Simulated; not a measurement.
# Na4Y2, r2SCAN: a self-consistent calculation at fixed positions

Program: an electronic-structure code (development build), plane waves with its own PAW datasets. The cell is a known structure type with other elements put in, then strained and with its atoms displaced. It was generated, and needn't be a real material.

## Input

Lengths are in Å, energies in eV and positions fractional. Keys for the starting density, mixing and convergence are left out.

```yaml
crystal:
  lattice:
    - [2.898605, 5.024916, -0.006457]
    - [2.900976, -5.026286, 0.021841]
    - [-0.016223, 0.017246, -6.269404]
  atoms:
    - { symbol: Na, position: [0.68864, 0.334407, 0.729423] }
    - { symbol: Na, position: [0.345063, 0.695723, 0.268642] }
    - { symbol: "Y", position: [0.33049, 0.693524, 0.746093] }
    - { symbol: "Y", position: [0.719222, 0.363205, 0.291491] }
    - { symbol: Na, position: [0.009098, 0.991088, 0.028091] }
    - { symbol: Na, position: [0.042912, 0.006777, 0.532034] }
kpoints:
  mp_grid: { grid: [4, 4, 3], shift: [0.5, 0.5, 0.0] }
magnetization:
  spin_polarized: false
scf:
  occupations: { method: fermi_dirac, width: 0.1259 }
  lower_state_search: "off"
hamiltonian:
  pseudopotentials: { kind: paw }
  xc: r2scan
basis:
  ecutwfc: 500
```

## Result

- Free energy: -13670.5322 eV per cell, -2278.4220 eV per atom (its zero depends on the PAW datasets)
- Energy extrapolated to zero smearing: -13670.3603 eV per cell
- Valence electrons: 58
- k-points at the start of the run: 24
- Spin: not polarised

Electrons near each atom are the smooth valence density's integral over a sphere (radii in Å: Na 1.40, Y 1.40). The spheres may overlap, only waves up to 11 Å⁻¹ are summed, and the values aren't ionic charges.

| Atom | Electrons |
|---|---|
| Na 1 | 8.44 |
| Na 2 | 8.42 |
| Y 3 | 8.71 |
| Y 4 | 8.72 |
| Na 5 | 8.30 |
| Na 6 | 8.34 |

Long-wave Fourier components of the smooth valence density, as its integral over the cell times exp(-iG·r), in electrons:

| h k l | d, Å | Re | Im |
|---|---|---|---|
| 0 0 1 | 6.269 | -4.55 | 0.49 |
| 1 -1 0 | 5.026 | -4.13 | -2.79 |
| 0 1 0 | 5.024 | 1.12 | 2.17 |
| 1 0 0 | 5.022 | 2.70 | -0.92 |
| 0 1 -1 | 3.935 | -0.19 | 1.03 |
| 1 -1 1 | 3.932 | 4.18 | 1.74 |
| 1 0 -1 | 3.923 | 1.88 | 0.29 |
| 1 0 1 | 3.916 | 1.15 | -0.67 |
| 1 -1 -1 | 3.911 | 0.69 | 2.41 |
| 0 1 1 | 3.907 | 4.18 | 2.64 |
| 0 0 2 | 3.135 | -10.2 | -2.76 |
| 1 -2 0 | 2.902 | 35.2 | 0.75 |
| 2 -1 0 | 2.901 | 34.2 | -6.97 |
| 1 1 0 | 2.900 | 34.6 | -7.77 |

This state isn't known to be the ground state.
